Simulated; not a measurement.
# OC2NH5, a composed functional: a self-consistent calculation at fixed positions

Program: an electronic-structure code (development build), plane waves with its own PAW datasets. The system is an isolated atom, molecule or cluster in a periodic box.

## Input

Lengths are in Å, energies in eV and positions fractional. Keys for the starting density, mixing and convergence are left out.

```yaml
crystal:
  lattice:
    - [9.707715, 0.0, 0.0]
    - [0.0, 11.478857, 0.0]
    - [0.0, 0.0, 10.07354]
  atoms:
    - { symbol: O, position: [0.453185205, 0.400926119, 0.451509844] }
    - { symbol: C, position: [0.420702255, 0.502731884, 0.530685588] }
    - { symbol: "N", position: [0.589464339, 0.397767076, 0.440679784] }
    - { symbol: C, position: [0.401901566, 0.604035755, 0.46993053] }
    - { symbol: H, position: [0.408865984, 0.487700356, 0.634008754] }
    - { symbol: H, position: [0.618578301, 0.321184197, 0.404733947] }
    - { symbol: H, position: [0.620216784, 0.456792511, 0.365991246] }
    - { symbol: H, position: [0.379783216, 0.678815803, 0.53245333] }
    - { symbol: H, position: [0.412901796, 0.611641906, 0.370039142] }
kpoints:
  mp_grid: { grid: [1, 1, 1], shift: [0, 0, 0] }
magnetization:
  spin_polarized: false
scf:
  occupations: { method: gaussian, width: 0.0367 }
hamiltonian:
  pseudopotentials: { kind: paw }
  xc: { preset: r2scan0, exx: 0.164 }
basis:
  ecutwfc: 500
```

## Result

- Free energy: -1532.6322 eV per cell, -170.2925 eV per atom (its zero depends on the PAW datasets)
- Valence electrons: 24
- k-points at the start of the run: 1
- Spin: not polarised

Electrons near each atom are the smooth valence density's integral over a sphere (radii in Å: O 0.95, C 1.06, N 1.02, H 0.66). The spheres may overlap, only waves up to 11 Å⁻¹ are summed, and the values aren't ionic charges.

| Atom | Electrons |
|---|---|
| O 1 | 6.07 |
| C 2 | 4.69 |
| N 3 | 5.71 |
| C 4 | 4.69 |
| H 5 | 0.91 |
| H 6 | 1.02 |
| H 7 | 0.92 |
| H 8 | 0.87 |
| H 9 | 0.97 |

Long-wave Fourier components of the smooth valence density, as its integral over the cell times exp(-iG·r), in electrons:

| h k l | d, Å | Re | Im |
|---|---|---|---|
| 0 1 0 | 11.479 | -19.1 | -3.71 |
| 0 0 1 | 10.073 | -21.3 | -4.45 |
| 1 0 0 | 9.708 | -19.7 | -3.52 |
| 0 1 1 | 7.571 | 15.0 | 6.45 |
| 0 1 -1 | 7.571 | 18.8 | 0.05 |
| 1 1 0 | 7.412 | 19.0 | 6.47 |
| 1 -1 0 | 7.412 | 12.4 | -0.45 |
| 1 0 1 | 6.990 | 18.6 | 7.04 |
| 1 0 -1 | 6.990 | 16.4 | -0.34 |
| 1 1 1 | 5.970 | -16.2 | -9.49 |
| 1 1 -1 | 5.970 | -17.6 | -2.32 |
| 1 -1 1 | 5.970 | -13.6 | -1.48 |
| 1 -1 -1 | 5.970 | -8.55 | 1.96 |
| 0 2 0 | 5.739 | 8.01 | 5.84 |

This state isn't known to be the ground state.
